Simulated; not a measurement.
# Sb, B3LYP5: a self-consistent calculation at fixed positions

Program: an electronic-structure code (development build), plane waves with its own PAW datasets. The system is an isolated atom, molecule or cluster in a periodic box.

## Input

Lengths are in Å, energies in eV and positions fractional. Keys for the starting density, mixing and convergence are left out.

```yaml
crystal:
  lattice:
    - [9.771664, 0.0, 0.0]
    - [0.0, 9.771664, 0.0]
    - [0.0, 0.0, 9.771664]
  atoms:
    - { symbol: Sb, position: [0.5, 0.5, 0.5], spin: 3.0 }
kpoints:
  mp_grid: { grid: [1, 1, 1], shift: [0, 0, 0] }
magnetization:
  spin_polarized: true
scf:
  occupations: { method: fermi_dirac }
hamiltonian:
  pseudopotentials: { kind: paw }
  xc: b3lyp5
basis:
  ecutwfc: 420
```

## Result

- Free energy: -6491.2763 eV per cell, -6491.2763 eV per atom (its zero depends on the PAW datasets)
- Energy extrapolated to zero smearing: -6491.2763 eV per cell
- Valence electrons: 15
- k-points at the start of the run: 1
- Spin: collinear
- Total spin moment of the cell: about 3.0 μB

Electrons near each atom are the smooth valence density's integral over a sphere (radii in Å: Sb 1.40). The spheres may overlap, only waves up to 11 Å⁻¹ are summed, and the values aren't ionic charges. The spin moments are the program's own, from other spheres that don't overlap.

| Atom | Electrons | Spin moment, μB |
|---|---|---|
| Sb 1 | 12.82 | 3.00 |

Long-wave Fourier components of the smooth valence density, as its integral over the cell times exp(-iG·r), in electrons:

| h k l | d, Å | Re | Im |
|---|---|---|---|
| 0 0 1 | 9.772 | -14.1 | 0.00 |
| 0 1 0 | 9.772 | -14.1 | 0.00 |
| 1 0 0 | 9.772 | -14.1 | 0.00 |
| 0 1 1 | 6.910 | 13.2 | 0.00 |
| 0 1 -1 | 6.910 | 13.2 | 0.00 |
| 1 0 1 | 6.910 | 13.2 | 0.00 |
| 1 0 -1 | 6.910 | 13.2 | 0.00 |
| 1 1 0 | 6.910 | 13.2 | 0.00 |
| 1 -1 0 | 6.910 | 13.2 | 0.00 |
| 1 1 1 | 5.642 | -12.5 | 0.00 |
| 1 1 -1 | 5.642 | -12.5 | 0.00 |
| 1 -1 1 | 5.642 | -12.5 | 0.00 |
| 1 -1 -1 | 5.642 | -12.5 | 0.00 |
| 0 0 2 | 4.886 | 11.9 | 0.00 |

This state isn't known to be the ground state.
